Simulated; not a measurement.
# Se2CrCu, PBE: a self-consistent calculation at fixed positions

Program: an electronic-structure code (development build), plane waves with its own PAW datasets. The cell is disordered. It was generated, and needn't be a real material.

## Input

Lengths are in Å, energies in eV and positions fractional. Keys for the starting density, mixing and convergence are left out.

```yaml
crystal:
  lattice:
    - [5.096643, 0.079077, 0.175693]
    - [0.778576, 4.494218, -0.431662]
    - [0.774597, 0.361868, 3.697125]
  atoms:
    - { symbol: Se, position: [0.618903, 0.021905, 0.972971] }
    - { symbol: Se, position: [0.493397, 0.625123, 0.562743] }
    - { symbol: Cr, position: [0.115763, 0.237728, 0.789701] }
    - { symbol: Cu, position: [0.023952, 0.727563, 0.298005] }
kpoints:
  mp_grid: { grid: [4, 4, 5], shift: [0.5, 0.5, 0.5] }
magnetization:
  spin_polarized: false
scf:
  occupations: { method: fermi_dirac }
  lower_state_search: "off"
hamiltonian:
  pseudopotentials: { kind: paw }
  xc: pbe
basis:
  ecutwfc: 420
```

## Result

- Free energy: -20937.2898 eV per cell, -5234.3225 eV per atom (its zero depends on the PAW datasets)
- Energy extrapolated to zero smearing: -20937.1587 eV per cell
- Valence electrons: 65
- k-points at the start of the run: 40
- Spin: not polarised

Electrons near each atom are the smooth valence density's integral over a sphere (radii in Å: Se 1.40, Cr 1.40, Cu 1.40). The spheres may overlap, only waves up to 11 Å⁻¹ are summed, and the values aren't ionic charges.

| Atom | Electrons |
|---|---|
| Se 1 | 14.78 |
| Se 2 | 14.77 |
| Cr 3 | 12.73 |
| Cu 4 | 18.15 |

Long-wave Fourier components of the smooth valence density, as its integral over the cell times exp(-iG·r), in electrons:

| h k l | d, Å | Re | Im |
|---|---|---|---|
| 1 0 0 | 4.873 | 2.07 | -1.71 |
| 0 1 0 | 4.505 | 2.26 | 12.6 |
| 0 0 1 | 3.685 | -1.33 | 1.77 |
| 1 1 0 | 3.648 | -4.89 | 8.61 |
| 1 0 1 | 3.344 | 2.73 | -5.84 |
| 1 -1 0 | 3.048 | 0.99 | 6.82 |
| 0 1 -1 | 2.862 | -1.67 | -16.2 |
| 1 1 1 | 2.848 | 6.77 | 5.00 |
| 0 1 1 | 2.842 | 37.2 | -13.1 |
| 1 0 -1 | 2.653 | -3.07 | 18.0 |
| 1 -1 1 | 2.548 | -32.6 | 14.8 |
| 2 0 0 | 2.437 | 23.3 | -20.3 |
| 1 1 -1 | 2.396 | -32.7 | 10.4 |
| 2 1 0 | 2.324 | -12.8 | 7.98 |

This state isn't known to be the ground state.
